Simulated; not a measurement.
# Ce3GaBr3, r2SCAN: a self-consistent calculation at fixed positions

Program: an electronic-structure code (development build), plane waves with its own PAW datasets. The cell matches entry 8102915 of the Crystallography Open Database, at 1.007 times its volume per atom.

## Input

Lengths are in Å, energies in eV and positions fractional. Keys for the starting density, mixing and convergence are left out.

```yaml
crystal:
  lattice:
    - [6.01770603, 0.0, 0.0]
    - [0.0, 6.01770603, 0.0]
    - [0.0, 0.0, 6.01770603]
  atoms:
    - { symbol: Ce, position: [0.5, 0.5, 0.0] }
    - { symbol: Ce, position: [0.0, 0.5, 0.5] }
    - { symbol: Ce, position: [0.5, 0.0, 0.5] }
    - { symbol: Ga, position: [0.5, 0.5, 0.5] }
    - { symbol: Br, position: [0.5, 0.0, 0.0] }
    - { symbol: Br, position: [0.0, 0.5, 0.0] }
    - { symbol: Br, position: [0.0, 0.0, 0.5] }
kpoints:
  mp_grid: { grid: [3, 3, 3], shift: [0.5, 0.5, 0.5] }
magnetization:
  spin_polarized: false
scf:
  occupations: { method: fermi_dirac }
  lower_state_search: standard
hamiltonian:
  pseudopotentials: { kind: paw }
  xc: r2scan
basis:
  ecutwfc: 500
```

## Result

- Free energy: -31947.4777 eV per cell, -4563.9254 eV per atom (its zero depends on the PAW datasets)
- Energy extrapolated to zero smearing: -31947.1120 eV per cell
- Valence electrons: 70
- k-points at the start of the run: 4
- Spin: not polarised

Electrons near each atom are the smooth valence density's integral over a sphere (radii in Å: Ce 1.40, Ga 1.40, Br 1.40). The spheres may overlap, only waves up to 11 Å⁻¹ are summed, and the values aren't ionic charges.

| Atom | Electrons |
|---|---|
| Ce 1 | 9.29 |
| Ce 2 | 9.29 |
| Ce 3 | 9.29 |
| Ga 4 | 12.22 |
| Br 5 | 6.20 |
| Br 6 | 6.20 |
| Br 7 | 6.20 |

Long-wave Fourier components of the smooth valence density, as its integral over the cell times exp(-iG·r), in electrons:

| h k l | d, Å | Re | Im |
|---|---|---|---|
| 0 0 1 | 6.018 | -15.5 | 0.00 |
| 0 1 0 | 6.018 | -15.5 | 0.00 |
| 1 0 0 | 6.018 | -15.5 | 0.00 |
| 0 1 1 | 4.255 | -0.65 | 0.00 |
| 0 1 -1 | 4.255 | -0.65 | 0.00 |
| 1 0 1 | 4.255 | -0.65 | 0.00 |
| 1 0 -1 | 4.255 | -0.65 | 0.00 |
| 1 1 0 | 4.255 | -0.65 | 0.00 |
| 1 -1 0 | 4.255 | -0.65 | 0.00 |
| 1 1 1 | 3.474 | -3.72 | 0.00 |
| 1 1 -1 | 3.474 | -3.72 | 0.00 |
| 1 -1 1 | 3.474 | -3.72 | 0.00 |
| 1 -1 -1 | 3.474 | -3.72 | 0.00 |
| 0 0 2 | 3.009 | 31.4 | 0.00 |

This state isn't known to be the ground state.
